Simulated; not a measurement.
# W4Al4B4, PBE: a self-consistent calculation at fixed positions

Program: an electronic-structure code (development build), plane waves with its own PAW datasets. The cell is strained, with displaced atoms. It was generated, and needn't be a real material.

## Input

Lengths are in Å, energies in eV and positions fractional. Keys for the starting density, mixing and convergence are left out.

```yaml
crystal:
  lattice:
    - [3.290519, -0.001873, 0.010339]
    - [1.649327, -7.113277, -0.029659]
    - [-0.020035, -0.031077, -6.34943]
  atoms:
    - { symbol: W, position: [0.909347, 0.18841, 0.388455] }
    - { symbol: W, position: [0.926687, 0.182366, 0.883599] }
    - { symbol: W, position: [0.087447, 0.811862, 0.126538] }
    - { symbol: W, position: [0.101708, 0.821625, 0.608636] }
    - { symbol: Al, position: [0.284083, 0.40587, 0.13067] }
    - { symbol: Al, position: [0.303356, 0.413262, 0.619163] }
    - { symbol: Al, position: [0.71712, 0.608837, 0.373159] }
    - { symbol: Al, position: [0.704897, 0.614283, 0.869909] }
    - { symbol: B, position: [0.458701, 0.073357, 0.135379] }
    - { symbol: B, position: [0.464938, 0.066691, 0.634345] }
    - { symbol: B, position: [0.496956, 0.928444, 0.370326] }
    - { symbol: B, position: [0.554438, 0.919615, 0.881099] }
kpoints:
  mp_grid: { grid: [6, 3, 3], shift: [0.5, 0.0, 0.0] }
magnetization:
  spin_polarized: false
scf:
  occupations: { method: fermi_dirac }
  lower_state_search: "off"
hamiltonian:
  pseudopotentials: { kind: paw }
  xc: pbe
basis:
  ecutwfc: 420
```

## Result

- Free energy: -44315.6993 eV per cell, -3692.9749 eV per atom (its zero depends on the PAW datasets)
- Energy extrapolated to zero smearing: -44315.6609 eV per cell
- Valence electrons: 80
- k-points at the start of the run: 27
- Spin: not polarised

Electrons near each atom are the smooth valence density's integral over a sphere (radii in Å: W 1.40, Al 1.40, B 1.15). The spheres may overlap, only waves up to 11 Å⁻¹ are summed, and the values aren't ionic charges.

| Atom | Electrons |
|---|---|
| W 1 | 12.55 |
| W 2 | 12.49 |
| W 3 | 12.63 |
| W 4 | 12.65 |
| Al 5 | 2.42 |
| Al 6 | 2.41 |
| Al 7 | 2.60 |
| Al 8 | 2.52 |
| B 9 | 3.10 |
| B 10 | 3.09 |
| B 11 | 3.21 |
| B 12 | 3.10 |

Long-wave Fourier components of the smooth valence density, as its integral over the cell times exp(-iG·r), in electrons:

| h k l | d, Å | Re | Im |
|---|---|---|---|
| 0 1 0 | 7.112 | 21.7 | 0.53 |
| 0 0 1 | 6.349 | -1.19 | -0.95 |
| 0 1 1 | 4.760 | 0.47 | 0.19 |
| 0 1 -1 | 4.713 | -1.30 | -0.46 |
| 0 2 0 | 3.556 | -18.4 | 0.29 |
| 1 1 0 | 3.207 | 19.2 | -1.51 |
| 1 0 0 | 3.205 | 20.3 | -1.35 |
| 0 0 2 | 3.175 | 3.26 | 0.02 |
| 0 2 1 | 3.116 | 0.52 | -0.05 |
| 0 2 -1 | 3.090 | -0.32 | -1.99 |
| 0 1 2 | 2.909 | 23.3 | -0.61 |
| 0 1 -2 | 2.888 | -21.0 | -0.36 |
| 1 0 -1 | 2.871 | 0.03 | 0.72 |
| 1 1 -1 | 2.867 | -2.40 | 0.54 |

This state isn't known to be the ground state.
